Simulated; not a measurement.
# SnCs2F6, r2SCAN: a self-consistent calculation at fixed positions

Program: an electronic-structure code (development build), plane waves with its own PAW datasets. The cell is a known structure type with other elements put in, then strained and with its atoms displaced. It was generated, and needn't be a real material.

## Input

Lengths are in Å, energies in eV and positions fractional. Keys for the starting density, mixing and convergence are left out.

```yaml
crystal:
  lattice:
    - [0.012735, 4.540887, 4.550667]
    - [4.54155, 0.00419, 4.559212]
    - [4.549681, 4.557564, -0.003942]
  atoms:
    - { symbol: Sn, position: [0.982886, 0.000183, 0.97301] }
    - { symbol: Cs, position: [0.20652, 0.26952, 0.275341] }
    - { symbol: Cs, position: [0.738025, 0.799716, 0.713503] }
    - { symbol: F, position: [0.779091, 0.212263, 0.215139] }
    - { symbol: F, position: [0.185265, 0.793378, 0.2446] }
    - { symbol: F, position: [0.175812, 0.816763, 0.77868] }
    - { symbol: F, position: [0.821191, 0.178615, 0.810178] }
    - { symbol: F, position: [0.196006, 0.197325, 0.815967] }
    - { symbol: F, position: [0.79035, 0.815109, 0.164768] }
kpoints:
  mp_grid: { grid: [4, 4, 4], shift: [0.5, 0.0, 0.0] }
magnetization:
  spin_polarized: false
scf:
  occupations: { method: fermi_dirac }
  lower_state_search: "off"
hamiltonian:
  pseudopotentials: { kind: paw }
  xc: r2scan
basis:
  ecutwfc: 500
```

## Result

- Free energy: -22270.0718 eV per cell, -2474.4524 eV per atom (its zero depends on the PAW datasets)
- Energy extrapolated to zero smearing: -22270.0718 eV per cell
- Valence electrons: 74
- k-points at the start of the run: 32
- Spin: not polarised

Electrons near each atom are the smooth valence density's integral over a sphere (radii in Å: Sn 1.40, Cs 1.40, F 0.96). The spheres may overlap, only waves up to 11 Å⁻¹ are summed, and the values aren't ionic charges.

| Atom | Electrons |
|---|---|
| Sn 1 | 16.10 |
| Cs 2 | 6.69 |
| Cs 3 | 6.69 |
| F 4 | 6.75 |
| F 5 | 6.71 |
| F 6 | 6.93 |
| F 7 | 7.30 |
| F 8 | 6.80 |
| F 9 | 6.92 |

Long-wave Fourier components of the smooth valence density, as its integral over the cell times exp(-iG·r), in electrons:

| h k l | d, Å | Re | Im |
|---|---|---|---|
| 0 0 1 | 5.262 | 19.8 | 1.54 |
| 1 1 1 | 5.256 | 19.2 | 2.69 |
| 0 1 0 | 5.250 | 25.7 | -0.40 |
| 1 0 0 | 5.237 | 25.5 | 1.95 |
| 1 1 0 | 4.557 | 15.4 | 3.02 |
| 1 0 1 | 4.547 | 14.6 | 5.94 |
| 0 1 1 | 4.539 | 14.1 | 3.63 |
| 0 1 -1 | 3.223 | 9.12 | -6.08 |
| 1 1 2 | 3.220 | 4.93 | 7.02 |
| 1 2 1 | 3.218 | 6.64 | 0.54 |
| 2 1 1 | 3.214 | 6.92 | 6.70 |
| 1 0 -1 | 3.214 | 7.92 | 1.03 |
| 1 -1 0 | 3.205 | 9.19 | 3.22 |
| 1 1 -1 | 2.749 | 3.22 | 0.31 |

This state isn't known to be the ground state.
